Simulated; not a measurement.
# Au2Pb4, a composed functional: a self-consistent calculation at fixed positions

Program: an electronic-structure code (development build), plane waves with its own PAW datasets. The cell is a crystal's, with a point defect. It was generated, and needn't be a real material.

## Input

Lengths are in Å, energies in eV and positions fractional. Keys for the starting density, mixing and convergence are left out.

```yaml
crystal:
  lattice:
    - [0.030652, 0.029699, 5.719471]
    - [3.875952, -3.804705, 2.860353]
    - [3.726934, 3.686338, -2.820653]
  atoms:
    - { symbol: Au, position: [0.267108, 0.030415, 0.016841] }
    - { symbol: Pb, position: [0.788848, 0.053813, 0.01553] }
    - { symbol: Au, position: [0.700597, 0.456238, 0.826336] }
    - { symbol: Pb, position: [0.144974, 0.162867, 0.478072] }
    - { symbol: Pb, position: [0.283794, 0.453658, 0.132679] }
    - { symbol: Pb, position: [0.797029, 0.836717, 0.439984] }
kpoints:
  mp_grid: { grid: [4, 4, 4], shift: [0.5, 0.0, 0.0] }
magnetization:
  spin_polarized: false
scf:
  occupations: { method: fermi_dirac }
  lower_state_search: "off"
hamiltonian:
  pseudopotentials: { kind: paw }
  xc: { exchange: r2scan, correlation: pbesol }
basis:
  ecutwfc: 500
```

## Result

- Free energy: -74094.3022 eV per cell, -12349.0504 eV per atom (its zero depends on the PAW datasets)
- Energy extrapolated to zero smearing: -74094.2557 eV per cell
- Valence electrons: 94
- k-points at the start of the run: 32
- Spin: not polarised

Electrons near each atom are the smooth valence density's integral over a sphere (radii in Å: Au 1.40, Pb 1.40). The spheres may overlap, only waves up to 11 Å⁻¹ are summed, and the values aren't ionic charges.

| Atom | Electrons |
|---|---|
| Au 1 | 18.03 |
| Pb 2 | 12.26 |
| Au 3 | 17.80 |
| Pb 4 | 12.05 |
| Pb 5 | 12.04 |
| Pb 6 | 11.98 |

Long-wave Fourier components of the smooth valence density, as its integral over the cell times exp(-iG·r), in electrons:

| h k l | d, Å | Re | Im |
|---|---|---|---|
| 0 1 0 | 5.431 | 11.8 | -14.4 |
| 0 0 1 | 5.263 | 20.6 | -2.23 |
| 1 1 0 | 4.594 | -1.73 | -10.4 |
| 1 0 0 | 4.575 | 3.35 | 1.08 |
| 1 0 -1 | 4.546 | 6.65 | -1.64 |
| 1 1 -1 | 4.529 | -5.11 | -13.5 |
| 0 1 1 | 3.800 | 3.64 | -18.8 |
| 0 1 -1 | 3.759 | -1.65 | 1.40 |
| 1 2 0 | 2.951 | -20.3 | -7.69 |
| 1 -1 -1 | 2.938 | -26.2 | -1.77 |
| 1 -1 0 | 2.936 | 18.5 | -6.72 |
| 1 2 -1 | 2.924 | 24.8 | 1.88 |
| 1 1 1 | 2.908 | 24.4 | 5.37 |
| 1 0 1 | 2.894 | -22.1 | -8.05 |

This state isn't known to be the ground state.
